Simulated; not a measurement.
# PbLi4CoW, r2SCAN: a self-consistent calculation at fixed positions

Program: an electronic-structure code (development build), plane waves with its own PAW datasets. The cell is a crystal's, with a point defect. It was generated, and needn't be a real material.

## Input

Lengths are in Å, energies in eV and positions fractional. Keys for the starting density, mixing and convergence are left out.

```yaml
crystal:
  lattice:
    - [4.034403, -0.010704, -0.006434]
    - [-0.010704, 4.015794, -0.006354]
    - [-0.010487, -0.010357, 6.545862]
  atoms:
    - { symbol: Pb, position: [0.018595, 0.455059, 0.276462] }
    - { symbol: Li, position: [0.528985, 0.966082, 0.305963] }
    - { symbol: Li, position: [0.951397, 0.540088, 0.709645] }
    - { symbol: Li, position: [0.495231, 0.967928, 0.686648] }
    - { symbol: Co, position: [0.982175, 0.970025, 0.455793] }
    - { symbol: Li, position: [0.495973, 0.472921, 0.993949] }
    - { symbol: W, position: [0.997863, 0.011966, 0.988869] }
kpoints:
  mp_grid: { grid: [5, 5, 3], shift: [0.0, 0.0, 0.5] }
magnetization:
  spin_polarized: false
scf:
  occupations: { method: fermi_dirac }
  lower_state_search: "off"
hamiltonian:
  pseudopotentials: { kind: paw }
  xc: r2scan
basis:
  ecutwfc: 500
```

## Result

- Free energy: -28264.4029 eV per cell, -4037.7718 eV per atom (its zero depends on the PAW datasets)
- Energy extrapolated to zero smearing: -28264.3055 eV per cell
- Valence electrons: 57
- k-points at the start of the run: 38
- Spin: not polarised

Electrons near each atom are the smooth valence density's integral over a sphere (radii in Å: Pb 1.40, Li 1.40, Co 1.39, W 1.40). The spheres may overlap, only waves up to 11 Å⁻¹ are summed, and the values aren't ionic charges.

| Atom | Electrons |
|---|---|
| Pb 1 | 12.56 |
| Li 2 | 3.38 |
| Li 3 | 2.99 |
| Li 4 | 2.91 |
| Co 5 | 16.99 |
| Li 6 | 3.03 |
| W 7 | 12.20 |

Long-wave Fourier components of the smooth valence density, as its integral over the cell times exp(-iG·r), in electrons:

| h k l | d, Å | Re | Im |
|---|---|---|---|
| 0 0 1 | 6.546 | -5.12 | -12.7 |
| 1 0 0 | 4.034 | 29.1 | 1.58 |
| 0 1 0 | 4.016 | 14.4 | 0.35 |
| 1 0 -1 | 3.439 | -6.28 | 8.17 |
| 1 0 1 | 3.429 | -7.80 | -11.1 |
| 0 1 -1 | 3.428 | -3.96 | -6.47 |
| 0 1 1 | 3.418 | -8.09 | -0.49 |
| 0 0 2 | 3.273 | 8.86 | 9.82 |
| 1 -1 0 | 2.854 | 9.30 | 2.26 |
| 1 1 0 | 2.839 | 7.89 | 1.90 |
| 1 -1 -1 | 2.616 | -4.41 | -0.93 |
| 1 -1 1 | 2.616 | 2.47 | 2.22 |
| 1 1 -1 | 2.608 | -0.64 | -5.05 |
| 1 1 1 | 2.600 | -0.05 | -1.05 |

This state isn't known to be the ground state.
